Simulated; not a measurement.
# Co2P2, PBEsol +U: a self-consistent calculation at fixed positions

Program: an electronic-structure code (development build), plane waves with its own PAW datasets. The cell is a known structure type with other elements put in, at an estimated volume. It was generated, and needn't be a real material.

## Input

Lengths are in Å, energies in eV and positions fractional. Keys for the starting density, mixing and convergence are left out.

```yaml
crystal:
  lattice:
    - [4.85533235, 2.42766618, 2.42766618]
    - [2.42766618, 4.85533235, 2.42766618]
    - [2.42766618, 2.42766618, 4.85533235]
  atoms:
    - { symbol: Co, position: [0.0, 0.0, 0.0], spin: 4.0 }
    - { symbol: Co, position: [0.5, 0.5, 0.5], spin: -4.0 }
    - { symbol: P, position: [0.25, 0.25, 0.25] }
    - { symbol: P, position: [0.75, 0.75, 0.75] }
kpoints:
  mp_grid: { grid: [6, 6, 6], shift: [0.5, 0.5, 0.5] }
magnetization:
  spin_polarized: true
scf:
  occupations: { method: fermi_dirac }
hamiltonian:
  pseudopotentials: { kind: paw }
  xc: pbesol
  hubbard:
    projectors: all-electron-ortho-atomic
    sites: [{ species: Co, l: d, u_eff: 4.81 }]
basis:
  ecutwfc: 420
```

## Result

- Free energy: -11660.3397 eV per cell, -2915.0849 eV per atom (its zero depends on the PAW datasets)
- Energy extrapolated to zero smearing: -11660.3061 eV per cell
- Valence electrons: 44
- k-points at the start of the run: 108 (the crystal's symmetry wasn't imposed)
- Spin: collinear
- Total spin moment of the cell: about -3.4 μB

Electrons near each atom are the smooth valence density's integral over a sphere (radii in Å: Co 1.39, P 1.39). The spheres may overlap, only waves up to 11 Å⁻¹ are summed, and the values aren't ionic charges. The spin moments are the program's own, from other spheres that don't overlap.

| Atom | Electrons | Spin moment, μB |
|---|---|---|
| Co 1 | 16.68 | -1.81 |
| Co 2 | 16.68 | -1.81 |
| P 3 | 4.68 | 0.12 |
| P 4 | 4.68 | 0.12 |

Long-wave Fourier components of the smooth valence density, as its integral over the cell times exp(-iG·r), in electrons:

| h k l | d, Å | Re | Im |
|---|---|---|---|
| 0 1 0 | 2.928 | -0.04 | 0.00 |
| 1 0 0 | 2.928 | 0.04 | 0.00 |
| 2 2 2 | 2.803 | 21.3 | 0.00 |
| 0 1 1 | 2.803 | 21.3 | 0.00 |
| 1 0 1 | 2.803 | 21.3 | 0.00 |
| 1 1 0 | 2.803 | 21.3 | 0.00 |
| 1 1 2 | 2.428 | 24.1 | 0.00 |
| 1 2 1 | 2.428 | 23.9 | 0.00 |
| 2 1 1 | 2.428 | 23.9 | 0.00 |
| 1 2 2 | 2.228 | -0.06 | 0.00 |
| 2 1 2 | 2.228 | 0.06 | 0.00 |
| 2 3 2 | 1.869 | -0.16 | 0.00 |
| 3 2 2 | 1.869 | 0.16 | 0.00 |
| 3 3 2 | 1.717 | 16.6 | 0.00 |

This state isn't known to be the ground state.
